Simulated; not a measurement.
# Ca2Ti2H4, a composed functional: a self-consistent calculation at fixed positions

Program: an electronic-structure code (development build), plane waves with its own PAW datasets. The cell is a known structure type with other elements put in, at an estimated volume. It was generated, and needn't be a real material.

## Input

Lengths are in Å, energies in eV and positions fractional. Keys for the starting density, mixing and convergence are left out.

```yaml
crystal:
  lattice:
    - [3.853502, 0.0, 0.0]
    - [0.0, 3.537508, 0.0]
    - [0.0, 0.0, 7.383962]
  atoms:
    - { symbol: Ca, position: [0.086, 0.0, 0.849] }
    - { symbol: Ca, position: [0.586, 0.5, 0.151] }
    - { symbol: Ti, position: [0.082, 0.0, 0.41] }
    - { symbol: Ti, position: [0.582, 0.5, 0.59] }
    - { symbol: H, position: [0.5884, 0.0, 0.4726] }
    - { symbol: H, position: [0.0884, 0.5, 0.5274] }
    - { symbol: H, position: [0.1197, 0.0, 0.1627] }
    - { symbol: H, position: [0.6197, 0.5, 0.8373] }
kpoints:
  mp_grid: { grid: [5, 5, 3], shift: [0.5, 0.5, 0.5] }
magnetization:
  spin_polarized: false
scf:
  occupations: { method: fermi_dirac }
  lower_state_search: "off"
hamiltonian:
  pseudopotentials: { kind: paw }
  xc: { exchange: { slater: 0.55, pbe: 0.45 }, correlation: vwn5 }
total_charge: -2
basis:
  ecutwfc: 420
```

## Result

- Free energy: -8616.9236 eV per cell, -1077.1154 eV per atom (its zero depends on the PAW datasets)
- Energy extrapolated to zero smearing: -8616.8103 eV per cell
- Valence electrons: 50
- k-points at the start of the run: 18
- Spin: not polarised

Electrons near each atom are the smooth valence density's integral over a sphere (radii in Å: Ca 1.40, Ti 1.40, H 0.66). The spheres may overlap, only waves up to 11 Å⁻¹ are summed, and the values aren't ionic charges.

| Atom | Electrons |
|---|---|
| Ca 1 | 8.81 |
| Ca 2 | 8.81 |
| Ti 3 | 11.32 |
| Ti 4 | 11.32 |
| H 5 | 0.72 |
| H 6 | 0.72 |
| H 7 | 0.69 |
| H 8 | 0.69 |

Long-wave Fourier components of the smooth valence density, as its integral over the cell times exp(-iG·r), in electrons:

| h k l | d, Å | Re | Im |
|---|---|---|---|
| 0 0 1 | 7.384 | -9.04 | 0.00 |
| 0 0 2 | 3.692 | 3.70 | 0.00 |
| 1 0 1 | 3.416 | 0.17 | 0.41 |
| 1 0 -1 | 3.416 | -0.17 | -0.41 |
| 0 1 1 | 3.190 | 0.00 | -0.05 |
| 0 1 -1 | 3.190 | 0.00 | 0.05 |
| 1 0 2 | 2.666 | 9.85 | 17.5 |
| 1 0 -2 | 2.666 | -9.85 | -17.5 |
| 1 1 0 | 2.606 | 19.7 | -11.7 |
| 1 -1 0 | 2.606 | 19.7 | -11.7 |
| 0 1 2 | 2.554 | 0.00 | 20.0 |
| 0 1 -2 | 2.554 | 0.00 | -20.0 |
| 0 0 3 | 2.461 | -9.70 | 0.00 |
| 1 1 1 | 2.457 | -3.01 | 1.33 |

This state isn't known to be the ground state.
